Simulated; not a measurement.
# NiF6Zr, PBE: a self-consistent calculation at fixed positions

Program: an electronic-structure code (development build), plane waves with its own PAW datasets. The cell is a known structure type with other elements put in, then strained and with its atoms displaced. It was generated, and needn't be a real material.

## Input

Lengths are in Å, energies in eV and positions fractional. Keys for the starting density, mixing and convergence are left out.

```yaml
crystal:
  lattice:
    - [4.621361, 0.001453, -0.003827]
    - [-0.576168, 4.590721, 0.007812]
    - [-0.581574, -0.648684, 4.555927]
  atoms:
    - { symbol: Ni, position: [0.98349, 0.004654, 0.980861] }
    - { symbol: F, position: [0.710171, 0.773511, 0.108576] }
    - { symbol: F, position: [0.111777, 0.72193, 0.784175] }
    - { symbol: F, position: [0.789913, 0.073596, 0.7197] }
    - { symbol: F, position: [0.261928, 0.223744, 0.874693] }
    - { symbol: F, position: [0.903651, 0.298126, 0.215007] }
    - { symbol: F, position: [0.213111, 0.899056, 0.29258] }
    - { symbol: Zr, position: [0.507694, 0.495089, 0.515391] }
kpoints:
  mp_grid: { grid: [4, 4, 4], shift: [0.5, 0.5, 0.5] }
magnetization:
  spin_polarized: false
scf:
  occupations: { method: fermi_dirac, width: 0.0523 }
  lower_state_search: "off"
hamiltonian:
  pseudopotentials: { kind: paw }
  xc: pbe
basis:
  ecutwfc: 420
```

## Result

- Free energy: -14869.3947 eV per cell, -1858.6743 eV per atom (its zero depends on the PAW datasets)
- Energy extrapolated to zero smearing: -14869.3586 eV per cell
- Valence electrons: 72
- k-points at the start of the run: 32
- Spin: not polarised

Electrons near each atom are the smooth valence density's integral over a sphere (radii in Å: Ni 1.38, F 0.96, Zr 1.40). The spheres may overlap, only waves up to 11 Å⁻¹ are summed, and the values aren't ionic charges.

| Atom | Electrons |
|---|---|
| Ni 1 | 21.82 |
| F 2 | 6.73 |
| F 3 | 6.76 |
| F 4 | 6.99 |
| F 5 | 6.77 |
| F 6 | 6.74 |
| F 7 | 6.69 |
| Zr 8 | 9.34 |

Long-wave Fourier components of the smooth valence density, as its integral over the cell times exp(-iG·r), in electrons:

| h k l | d, Å | Re | Im |
|---|---|---|---|
| 0 0 1 | 4.556 | 16.6 | 3.18 |
| 0 1 0 | 4.546 | 17.1 | 0.49 |
| 1 0 0 | 4.538 | 18.3 | 1.22 |
| 1 0 -1 | 3.474 | 17.0 | 0.36 |
| 0 1 -1 | 3.469 | 16.4 | -2.65 |
| 1 -1 0 | 3.467 | 19.0 | 2.40 |
| 0 1 1 | 3.015 | 20.1 | 2.16 |
| 1 0 1 | 3.007 | 22.1 | 3.09 |
| 1 1 0 | 3.006 | 20.3 | -0.08 |
| 1 -1 -1 | 2.764 | 14.9 | -0.49 |
| 1 1 -1 | 2.757 | 15.5 | -1.84 |
| 1 -1 1 | 2.755 | 12.4 | 6.70 |
| 1 1 1 | 2.318 | -14.9 | 2.22 |
| 0 0 2 | 2.278 | -0.18 | 2.63 |

This state isn't known to be the ground state.
